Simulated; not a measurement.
# Ho, r2SCAN: a self-consistent calculation at fixed positions

Program: an electronic-structure code (development build), plane waves with its own PAW datasets. The system is an isolated atom, molecule or cluster in a periodic box.

## Input

Lengths are in Å, energies in eV and positions fractional. Keys for the starting density, mixing and convergence are left out.

```yaml
crystal:
  lattice:
    - [8.079847, 0.0, 0.0]
    - [0.0, 8.12327, 0.0]
    - [0.0, 0.0, 7.804082]
  atoms:
    - { symbol: Ho, position: [0.5, 0.5, 0.5], spin: 3.0 }
kpoints:
  mp_grid: { grid: [1, 1, 1], shift: [0.0, 0.0, 0.0] }
magnetization:
  spin_polarized: true
scf:
  occupations: { method: gaussian, width: 0.1312 }
hamiltonian:
  pseudopotentials: { kind: paw }
  xc: r2scan
basis:
  ecutwfc: 500
```

## Result

- Free energy: -11329.8180 eV per cell, -11329.8180 eV per atom (its zero depends on the PAW datasets)
- Energy extrapolated to zero smearing: -11329.8180 eV per cell
- Valence electrons: 21
- k-points at the start of the run: 1 (the crystal's symmetry wasn't imposed)
- Spin: collinear
- Total spin moment of the cell: about 3.0 μB

Electrons near each atom are the smooth valence density's integral over a sphere (radii in Å: Ho 1.40). The spheres may overlap, only waves up to 11 Å⁻¹ are summed, and the values aren't ionic charges. The spin moments are the program's own, from other spheres that don't overlap.

| Atom | Electrons | Spin moment, μB |
|---|---|---|
| Ho 1 | 18.80 | 3.02 |

Long-wave Fourier components of the smooth valence density, as its integral over the cell times exp(-iG·r), in electrons:

| h k l | d, Å | Re | Im |
|---|---|---|---|
| 0 1 0 | 8.123 | -19.2 | 0.00 |
| 1 0 0 | 8.080 | -19.2 | 0.00 |
| 0 0 1 | 7.804 | -19.1 | 0.00 |
| 1 1 0 | 5.729 | 17.9 | 0.00 |
| 1 -1 0 | 5.729 | 17.9 | 0.00 |
| 0 1 1 | 5.628 | 17.8 | 0.00 |
| 0 1 -1 | 5.628 | 17.8 | 0.00 |
| 1 0 1 | 5.613 | 17.8 | 0.00 |
| 1 0 -1 | 5.613 | 17.8 | 0.00 |
| 1 1 1 | 4.618 | -16.8 | 0.00 |
| 1 1 -1 | 4.618 | -16.8 | 0.00 |
| 1 -1 1 | 4.618 | -16.8 | 0.00 |
| 1 -1 -1 | 4.618 | -16.8 | 0.00 |
| 0 2 0 | 4.062 | 16.0 | 0.00 |

This state isn't known to be the ground state.
